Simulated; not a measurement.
# Cu2K2Sb2, a composed functional: a self-consistent calculation at fixed positions

Program: an electronic-structure code (development build), plane waves with its own PAW datasets. The cell is a known structure type with other elements put in, then strained and with its atoms displaced. It was generated, and needn't be a real material.

## Input

Lengths are in Å, energies in eV and positions fractional. Keys for the starting density, mixing and convergence are left out.

```yaml
crystal:
  lattice:
    - [2.191558, 3.908066, -0.003023]
    - [-2.303637, 3.972774, 0.035225]
    - [-0.085328, 0.041478, 10.024366]
  atoms:
    - { symbol: Cu, position: [0.287996, 0.389292, 0.774735] }
    - { symbol: Cu, position: [0.644065, 0.650348, 0.270245] }
    - { symbol: K, position: [0.073818, 0.875977, 0.993099] }
    - { symbol: K, position: [0.040003, 0.962385, 0.490481] }
    - { symbol: Sb, position: [0.323484, 0.299389, 0.265974] }
    - { symbol: Sb, position: [0.713848, 0.617793, 0.757316] }
kpoints:
  mp_grid: { grid: [5, 5, 2], shift: [0.0, 0.5, 0.5] }
magnetization:
  spin_polarized: false
scf:
  occupations: { method: fermi_dirac }
  lower_state_search: "off"
hamiltonian:
  pseudopotentials: { kind: paw }
  xc:
    exchange: { pbe: { weight: 1.0, kappa: 0.546, mu: 0.2538 } }
    correlation: { pbe: { weight: 1.0, beta: 0.0304 } }
basis:
  ecutwfc: 420
```

## Result

- Free energy: -29432.3719 eV per cell, -4905.3953 eV per atom (its zero depends on the PAW datasets)
- Energy extrapolated to zero smearing: -29432.2769 eV per cell
- Valence electrons: 86
- k-points at the start of the run: 25
- Spin: not polarised

Electrons near each atom are the smooth valence density's integral over a sphere (radii in Å: Cu 1.40, K 1.40, Sb 1.40). The spheres may overlap, only waves up to 11 Å⁻¹ are summed, and the values aren't ionic charges.

| Atom | Electrons |
|---|---|
| Cu 1 | 18.60 |
| Cu 2 | 18.42 |
| K 3 | 7.87 |
| K 4 | 7.86 |
| Sb 5 | 13.19 |
| Sb 6 | 13.28 |

Long-wave Fourier components of the smooth valence density, as its integral over the cell times exp(-iG·r), in electrons:

| h k l | d, Å | Re | Im |
|---|---|---|---|
| 0 0 1 | 10.023 | -0.25 | -0.15 |
| 0 0 2 | 5.011 | -43.0 | 14.5 |
| 0 1 0 | 3.952 | -22.8 | 5.54 |
| 1 1 0 | 3.939 | -12.6 | -1.08 |
| 1 0 0 | 3.856 | -9.43 | -6.40 |
| 0 1 1 | 3.700 | 3.44 | -6.58 |
| 1 1 1 | 3.676 | -13.2 | 4.51 |
| 1 1 -1 | 3.656 | 12.6 | 5.27 |
| 0 1 -1 | 3.653 | -8.05 | 8.30 |
| 1 0 -1 | 3.612 | -7.66 | -11.8 |
| 1 0 1 | 3.586 | 8.87 | 4.36 |
| 0 0 3 | 3.341 | 0.38 | -0.10 |
| 0 1 2 | 3.132 | 38.1 | -1.28 |
| 1 1 2 | 3.109 | 30.0 | 0.64 |

This state isn't known to be the ground state.
